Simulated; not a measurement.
# Ca2As4, PBE: a self-consistent calculation at fixed positions

Program: an electronic-structure code (development build), plane waves with its own PAW datasets. The cell is a known structure type with other elements put in, then strained and with its atoms displaced. It was generated, and needn't be a real material.

## Input

Lengths are in Å, energies in eV and positions fractional. Keys for the starting density, mixing and convergence are left out.

```yaml
crystal:
  lattice:
    - [0.068638, 4.156365, 4.121309]
    - [4.406419, 0.062016, 4.12793]
    - [4.488104, 4.244672, -0.019669]
  atoms:
    - { symbol: Ca, position: [0.162614, 0.095711, 0.064623] }
    - { symbol: Ca, position: [0.94186, 0.857547, 0.849521] }
    - { symbol: As, position: [0.508134, 0.468603, 0.510033] }
    - { symbol: As, position: [0.022714, 0.487637, 0.487779] }
    - { symbol: As, position: [0.539703, 0.472454, 0.966806] }
    - { symbol: As, position: [0.462894, 0.006573, 0.486912] }
kpoints:
  mp_grid: { grid: [4, 4, 4], shift: [0.0, 0.5, 0.0] }
magnetization:
  spin_polarized: false
scf:
  occupations: { method: fermi_dirac, width: 0.1324 }
  lower_state_search: "off"
hamiltonian:
  pseudopotentials: { kind: paw }
  xc: pbe
basis:
  ecutwfc: 420
```

## Result

- Free energy: -23060.3575 eV per cell, -3843.3929 eV per atom (its zero depends on the PAW datasets)
- Energy extrapolated to zero smearing: -23060.2657 eV per cell
- Valence electrons: 80
- k-points at the start of the run: 32
- Spin: not polarised

Electrons near each atom are the smooth valence density's integral over a sphere (radii in Å: Ca 1.40, As 1.40). The spheres may overlap, only waves up to 11 Å⁻¹ are summed, and the values aren't ionic charges.

| Atom | Electrons |
|---|---|
| Ca 1 | 8.35 |
| Ca 2 | 8.38 |
| As 3 | 13.80 |
| As 4 | 13.83 |
| As 5 | 13.79 |
| As 6 | 13.85 |

Long-wave Fourier components of the smooth valence density, as its integral over the cell times exp(-iG·r), in electrons:

| h k l | d, Å | Re | Im |
|---|---|---|---|
| 0 0 1 | 4.960 | -14.2 | 4.63 |
| 1 1 1 | 4.928 | 17.0 | 3.53 |
| 0 1 0 | 4.838 | -13.8 | -4.52 |
| 1 0 0 | 4.827 | -13.7 | -4.74 |
| 0 1 1 | 4.411 | 2.57 | -0.67 |
| 1 0 1 | 4.168 | 2.23 | 3.47 |
| 1 1 0 | 4.134 | 1.88 | -1.02 |
| 1 1 2 | 3.084 | -9.79 | -4.62 |
| 1 0 -1 | 3.021 | 10.2 | 1.96 |
| 1 2 1 | 3.012 | -10.5 | -1.24 |
| 1 -1 0 | 2.978 | 9.07 | -12.2 |
| 0 1 -1 | 2.944 | 10.4 | 2.72 |
| 2 1 1 | 2.926 | -8.58 | -2.12 |
| 0 1 2 | 2.659 | -20.7 | -10.0 |

This state isn't known to be the ground state.
